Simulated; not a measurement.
# LuSnMn4, a composed functional: a self-consistent calculation at fixed positions

Program: an electronic-structure code (development build), plane waves with its own PAW datasets. The cell is a known structure type with other elements put in, then strained and with its atoms displaced. It was generated, and needn't be a real material.

## Input

Lengths are in Å, energies in eV and positions fractional. Keys for the starting density, mixing and convergence are left out.

```yaml
crystal:
  lattice:
    - [0.031228, 3.586193, 3.616439]
    - [3.621088, -0.007955, 3.655622]
    - [3.637674, 3.641962, -0.024541]
  atoms:
    - { symbol: Lu, position: [0.005353, 0.995389, 0.00097] }
    - { symbol: Sn, position: [0.249141, 0.260115, 0.240385] }
    - { symbol: Mn, position: [0.616537, 0.619875, 0.623623] }
    - { symbol: Mn, position: [0.139929, 0.623545, 0.618395] }
    - { symbol: Mn, position: [0.630797, 0.624714, 0.126476] }
    - { symbol: Mn, position: [0.627858, 0.125924, 0.629422] }
kpoints:
  mp_grid: { grid: [3, 3, 3], shift: [0, 0, 0] }
magnetization:
  spin_polarized: false
scf:
  occupations: { method: gaussian, width: 0.0346 }
hamiltonian:
  pseudopotentials: { kind: paw }
  xc:
    exchange: pbe
    correlation: pbe
    exx: [{ coeff: 0.228, omega: 0.576 }, { coeff: 0.038 }]
basis:
  ecutwfc: 420
```

## Result

The hybrid ran on the mesh above. Its free energy and density were then corrected to a 4×4×4 mesh, by adding the change that a PBE run showed between the two meshes.

- Free energy: -36344.7943 eV per cell, -6057.4657 eV per atom (its zero depends on the PAW datasets)
- Valence electrons: 99
- k-points at the start of the run: 14
- Spin: not polarised

Electrons near each atom are the smooth valence density's integral over a sphere (radii in Å: Lu 1.40, Sn 1.40, Mn 1.40). The spheres may overlap, only waves up to 11 Å⁻¹ are summed, and the values aren't ionic charges.

| Atom | Electrons |
|---|---|
| Lu 1 | 23.02 |
| Sn 2 | 12.28 |
| Mn 3 | 14.68 |
| Mn 4 | 14.69 |
| Mn 5 | 14.66 |
| Mn 6 | 14.66 |

Long-wave Fourier components of the smooth valence density, as its integral over the cell times exp(-iG·r), in electrons:

| h k l | d, Å | Re | Im |
|---|---|---|---|
| 0 0 1 | 4.225 | 3.19 | 6.75 |
| 0 1 0 | 4.199 | 1.74 | 7.31 |
| 1 1 1 | 4.187 | 0.76 | -5.34 |
| 1 0 0 | 4.139 | 2.02 | 5.66 |
| 1 1 0 | 3.648 | 11.4 | 0.46 |
| 1 0 1 | 3.617 | 10.9 | -1.38 |
| 0 1 1 | 3.614 | 11.1 | 0.50 |
| 0 1 -1 | 2.591 | 22.7 | -0.72 |
| 1 1 2 | 2.574 | 22.6 | -1.06 |
| 1 2 1 | 2.573 | 22.7 | -1.51 |
| 1 0 -1 | 2.562 | 22.6 | 1.21 |
| 2 1 1 | 2.546 | 22.5 | -2.12 |
| 1 -1 0 | 2.540 | 22.4 | 0.42 |
| 1 1 -1 | 2.207 | 23.3 | -18.7 |

This state isn't known to be the ground state.
